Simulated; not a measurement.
# NaO2Ni, a composed functional: a self-consistent calculation at fixed positions

Program: an electronic-structure code (development build), plane waves with its own PAW datasets. The cell is a known structure type with other elements put in, then strained and with its atoms displaced. It was generated, and needn't be a real material.

## Input

Lengths are in Å, energies in eV and positions fractional. Keys for the starting density, mixing and convergence are left out.

```yaml
crystal:
  lattice:
    - [0.006932, 2.75892, 0.000599]
    - [3.207749, -1.371448, 0.005421]
    - [-0.060363, 1.37818, -5.2973]
  atoms:
    - { symbol: Na, position: [0.611527, 0.513064, 0.468246] }
    - { symbol: O, position: [0.30693, 0.854806, 0.233217] }
    - { symbol: O, position: [0.646226, 0.116177, 0.830044] }
    - { symbol: Ni, position: [0.993088, 0.007968, 0.007989] }
kpoints:
  mp_grid: { grid: [7, 6, 4], shift: [0.5, 0.0, 0.0] }
magnetization:
  spin_polarized: false
scf:
  occupations: { method: fermi_dirac, width: 0.0239 }
  lower_state_search: "off"
hamiltonian:
  pseudopotentials: { kind: paw }
  xc: { exchange: { rpbe: 0.36, slater: 0.64 }, correlation: pbe }
basis:
  ecutwfc: 420
```

## Result

- Free energy: -8356.0177 eV per cell, -2089.0044 eV per atom (its zero depends on the PAW datasets)
- Energy extrapolated to zero smearing: -8356.0143 eV per cell
- Valence electrons: 39
- k-points at the start of the run: 86
- Spin: not polarised

Electrons near each atom are the smooth valence density's integral over a sphere (radii in Å: Na 1.40, O 0.95, Ni 1.38). The spheres may overlap, only waves up to 11 Å⁻¹ are summed, and the values aren't ionic charges.

| Atom | Electrons |
|---|---|
| Na 1 | 8.56 |
| O 2 | 5.61 |
| O 3 | 5.72 |
| Ni 4 | 19.16 |

Long-wave Fourier components of the smooth valence density, as its integral over the cell times exp(-iG·r), in electrons:

| h k l | d, Å | Re | Im |
|---|---|---|---|
| 0 0 1 | 5.298 | 11.6 | -3.08 |
| 0 1 0 | 3.211 | 13.2 | 0.47 |
| 0 1 -1 | 2.763 | 15.0 | -2.97 |
| 0 1 1 | 2.729 | 26.4 | -1.32 |
| 0 0 2 | 2.649 | 12.2 | 3.79 |
| 1 0 0 | 2.473 | 3.86 | 3.92 |
| 1 0 1 | 2.466 | 10.0 | -2.63 |
| 1 -1 1 | 2.464 | 2.65 | 3.58 |
| 1 -1 0 | 2.458 | 9.66 | -2.82 |
| 1 0 -1 | 2.067 | 18.2 | -1.81 |
| 1 -1 2 | 2.062 | 19.9 | -2.63 |
| 0 1 -2 | 2.057 | 0.59 | 0.20 |
| 1 0 2 | 2.056 | 4.89 | 1.16 |
| 1 -1 -1 | 2.052 | 6.53 | 5.42 |

This state isn't known to be the ground state.
